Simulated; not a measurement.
# Ga2Na2Sb4K4, LDA: a self-consistent calculation at fixed positions

Program: an electronic-structure code (development build), plane waves with its own PAW datasets. The cell is a known structure type with other elements put in, at an estimated volume. It was generated, and needn't be a real material.

## Input

Lengths are in Å, energies in eV and positions fractional. Keys for the starting density, mixing and convergence are left out.

```yaml
crystal:
  lattice:
    - [0.0, 0.0, 6.7077]
    - [6.870454, 0.0, 0.0]
    - [3.435227, 7.555499, -3.35385]
  atoms:
    - { symbol: Ga, position: [0.75, 0.5, 0.0] }
    - { symbol: Ga, position: [0.25, 0.5, 0.0] }
    - { symbol: Na, position: [0.25, 0.0, 0.0] }
    - { symbol: Na, position: [0.75, 0.0, 0.0] }
    - { symbol: Sb, position: [0.59463, 0.60684, 0.18926] }
    - { symbol: Sb, position: [0.40537, 0.39316, 0.81074] }
    - { symbol: Sb, position: [0.90537, 0.7961, 0.81074] }
    - { symbol: Sb, position: [0.09463, 0.2039, 0.18926] }
    - { symbol: K, position: [0.82584, 0.41583, 0.65168] }
    - { symbol: K, position: [0.17416, 0.58417, 0.34832] }
    - { symbol: K, position: [0.67416, 0.06751, 0.34832] }
    - { symbol: K, position: [0.32584, 0.93249, 0.65168] }
kpoints:
  mp_grid: { grid: [3, 3, 3], shift: [0.0, 0.0, 0.5] }
magnetization:
  spin_polarized: false
scf:
  occupations: { method: fermi_dirac }
  lower_state_search: "off"
hamiltonian:
  pseudopotentials: { kind: paw }
  xc: lda
basis:
  ecutwfc: 420
```

## Result

- Free energy: -41680.7246 eV per cell, -3473.3937 eV per atom (its zero depends on the PAW datasets)
- Energy extrapolated to zero smearing: -41680.7189 eV per cell
- Valence electrons: 140
- k-points at the start of the run: 8
- Spin: not polarised

Electrons near each atom are the smooth valence density's integral over a sphere (radii in Å: Ga 1.40, Na 1.40, Sb 1.40, K 1.40). The spheres may overlap, only waves up to 11 Å⁻¹ are summed, and the values aren't ionic charges.

| Atom | Electrons |
|---|---|
| Ga 1 | 12.21 |
| Ga 2 | 12.21 |
| Na 3 | 8.40 |
| Na 4 | 8.40 |
| Sb 5 | 13.33 |
| Sb 6 | 13.33 |
| Sb 7 | 13.33 |
| Sb 8 | 13.33 |
| K 9 | 7.86 |
| K 10 | 7.86 |
| K 11 | 7.86 |
| K 12 | 7.86 |

Long-wave Fourier components of the smooth valence density, as the integral over the cell of the density times exp(-iG·r), in electrons:

| h k l | d, Å | Re | Im |
|---|---|---|---|
| 0 0 1 | 7.556 | 43.1 | 0.00 |
| 0 1 0 | 6.254 | -19.5 | 0.00 |
| 0 1 1 | 6.254 | -19.5 | 0.00 |
| 0 1 2 | 4.062 | -4.26 | 0.00 |
| 0 1 -1 | 4.062 | -4.26 | 0.00 |
| 1 1 1 | 4.051 | -18.9 | 0.00 |
| 1 1 -1 | 4.051 | 18.9 | 0.00 |
| 1 -1 0 | 4.051 | 18.9 | 0.00 |
| 1 -1 -2 | 4.051 | -18.9 | 0.00 |
| 0 0 2 | 3.778 | -3.89 | 0.00 |
| 0 2 1 | 3.435 | -21.4 | 0.00 |
| 2 0 -1 | 3.354 | 28.3 | 0.00 |
| 0 2 0 | 3.127 | 32.8 | 0.00 |
| 0 2 2 | 3.127 | 32.8 | 0.00 |

This state isn't known to be the ground state.
